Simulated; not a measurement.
# Gd2Ni6Ge3, r2SCAN: a self-consistent calculation at fixed positions

Program: an electronic-structure code (development build), plane waves with its own PAW datasets. The cell is a known structure type with other elements put in, at an estimated volume. It was generated, and needn't be a real material.

## Input

Lengths are in Å, energies in eV and positions fractional. Keys for the starting density, mixing and convergence are left out.

```yaml
crystal:
  lattice:
    - [3.592394, 6.222209, 0.0]
    - [-3.592394, 6.222209, 0.0]
    - [0.0, 0.0, 3.812416]
  atoms:
    - { symbol: Gd, position: [0.3333, 0.3334, 0.0] }
    - { symbol: Gd, position: [0.6667, 0.6666, 0.0] }
    - { symbol: Ni, position: [0.7128, 0.2872, 0.5] }
    - { symbol: Ni, position: [0.2872, 0.0, 0.5] }
    - { symbol: Ni, position: [0.0, 0.7128, 0.5] }
    - { symbol: Ge, position: [0.3871, 0.6129, 0.5] }
    - { symbol: Ge, position: [0.6129, 0.0, 0.5] }
    - { symbol: Ge, position: [0.0, 0.3871, 0.5] }
    - { symbol: Ni, position: [0.1916, 0.8084, 0.0] }
    - { symbol: Ni, position: [0.8084, 0.0, 0.0] }
    - { symbol: Ni, position: [0.0, 0.1916, 0.0] }
kpoints:
  mp_grid: { grid: [3, 3, 5], shift: [0.0, 0.0, 0.0] }
magnetization:
  spin_polarized: false
scf:
  occupations: { method: cold, width: 0.0717 }
hamiltonian:
  pseudopotentials: { kind: paw }
  xc: r2scan
basis:
  ecutwfc: 500
```

## Result

- Free energy: -66661.1899 eV per cell, -6060.1082 eV per atom (its zero depends on the PAW datasets)
- Energy extrapolated to zero smearing: -66661.1967 eV per cell
- Valence electrons: 186
- k-points at the start of the run: 23 (the crystal's symmetry wasn't imposed)
- Spin: not polarised

Electrons near each atom are the smooth valence density's integral over a sphere (radii in Å: Gd 1.40, Ni 1.38, Ge 1.40). The spheres may overlap, only waves up to 11 Å⁻¹ are summed, and the values aren't ionic charges.

| Atom | Electrons |
|---|---|
| Gd 1 | 15.92 |
| Gd 2 | 15.92 |
| Ni 3 | 17.70 |
| Ni 4 | 17.70 |
| Ni 5 | 17.70 |
| Ge 6 | 13.40 |
| Ge 7 | 13.39 |
| Ge 8 | 13.40 |
| Ni 9 | 17.84 |
| Ni 10 | 17.84 |
| Ni 11 | 17.84 |

Long-wave Fourier components of the smooth valence density, as its integral over the cell times exp(-iG·r), in electrons:

| h k l | d, Å | Re | Im |
|---|---|---|---|
| 1 1 0 | 6.222 | 15.8 | 0.00 |
| 0 1 0 | 6.222 | 15.7 | 0.00 |
| 1 0 0 | 6.222 | 15.8 | 0.00 |
| 0 0 1 | 3.812 | -7.67 | 0.00 |
| 1 2 0 | 3.592 | -10.8 | 6.70 |
| 2 1 0 | 3.592 | -10.8 | -6.70 |
| 1 -1 0 | 3.592 | -10.8 | 6.70 |
| 1 1 1 | 3.251 | 10.7 | 0.00 |
| 1 1 -1 | 3.251 | 10.7 | 0.00 |
| 0 1 1 | 3.251 | 10.7 | 0.00 |
| 0 1 -1 | 3.251 | 10.7 | 0.00 |
| 1 0 1 | 3.251 | 10.7 | 0.00 |
| 1 0 -1 | 3.251 | 10.7 | 0.00 |
| 2 2 0 | 3.111 | -15.6 | 0.00 |

This state isn't known to be the ground state.
